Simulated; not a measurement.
# Tm2Ho2Se6, PBE: a self-consistent calculation at fixed positions

Program: an electronic-structure code (development build), plane waves with its own PAW datasets. The cell is a known structure type with other elements put in, at an estimated volume. It was generated, and needn't be a real material.

## Input

Lengths are in Å, energies in eV and positions fractional. Keys for the starting density, mixing and convergence are left out.

```yaml
crystal:
  lattice:
    - [4.01857003, 0.0, 0.0]
    - [2.00928552, -6.51969196, 0.0]
    - [0.0, 0.0, -9.89793154]
  atoms:
    - { symbol: Tm, position: [0.74823, 0.50354, 0.75] }
    - { symbol: Tm, position: [0.25177, 0.49646, 0.25] }
    - { symbol: Ho, position: [0.0, 0.0, 0.0] }
    - { symbol: Ho, position: [0.0, 0.0, 0.5] }
    - { symbol: Se, position: [0.35622, 0.28756, 0.93766] }
    - { symbol: Se, position: [0.64378, 0.71244, 0.43766] }
    - { symbol: Se, position: [0.64378, 0.71244, 0.06234] }
    - { symbol: Se, position: [0.35622, 0.28756, 0.56234] }
    - { symbol: Se, position: [0.08646, 0.82708, 0.75] }
    - { symbol: Se, position: [0.91354, 0.17292, 0.25] }
kpoints:
  mp_grid: { grid: [5, 3, 2], shift: [0.0, 0.0, 0.0] }
magnetization:
  spin_polarized: true
scf:
  occupations: { method: methfessel_paxton, width: 0.0469 }
hamiltonian:
  pseudopotentials: { kind: paw }
  xc: pbe
total_charge: -2
basis:
  ecutwfc: 420
```

## Result

- Free energy: -81272.0345 eV per cell, -8127.2034 eV per atom (its zero depends on the PAW datasets)
- Energy extrapolated to zero smearing: -81272.0303 eV per cell
- Valence electrons: 186
- k-points at the start of the run: 16
- Spin: collinear
- Total spin moment of the cell: about 10.0 μB

Electrons near each atom are the smooth valence density's integral over a sphere (radii in Å: Tm 1.40, Ho 1.40, Se 1.40). The spheres may overlap, only waves up to 11 Å⁻¹ are summed, and the values aren't ionic charges. The spin moments are the program's own, from other spheres that don't overlap.

| Atom | Electrons | Spin moment, μB |
|---|---|---|
| Tm 1 | 20.79 | 1.31 |
| Tm 2 | 20.79 | 1.31 |
| Ho 3 | 19.01 | 3.58 |
| Ho 4 | 19.01 | 3.58 |
| Se 5 | 15.17 | 0.02 |
| Se 6 | 15.17 | 0.02 |
| Se 7 | 15.17 | 0.02 |
| Se 8 | 15.17 | 0.02 |
| Se 9 | 15.24 | 0.02 |
| Se 10 | 15.24 | 0.02 |

Long-wave Fourier components of the smooth valence density, as its integral over the cell times exp(-iG·r), in electrons:

| h k l | d, Å | Re | Im |
|---|---|---|---|
| 0 1 0 | 6.520 | -4.13 | 0.00 |
| 0 1 1 | 5.445 | -4.97 | 0.00 |
| 0 1 -1 | 5.445 | 4.97 | 0.00 |
| 0 0 2 | 4.949 | 7.24 | 0.00 |
| 0 1 2 | 3.942 | 47.2 | 0.00 |
| 0 1 -2 | 3.942 | 47.2 | 0.00 |
| 1 0 0 | 3.840 | 21.1 | 0.00 |
| 1 1 0 | 3.840 | 21.1 | 0.00 |
| 1 0 1 | 3.580 | -7.25 | 0.00 |
| 1 0 -1 | 3.580 | 7.25 | 0.00 |
| 1 1 1 | 3.580 | 7.25 | 0.00 |
| 1 1 -1 | 3.580 | -7.25 | 0.00 |
| 0 2 0 | 3.260 | 7.29 | 0.00 |
| 0 2 1 | 3.096 | -24.7 | 0.00 |

A later search on this cell and these settings reached a state 8.9 meV per atom lower, so the state above isn't the ground state. An open f shell has many self-consistent states, and a run often ends in a higher one.
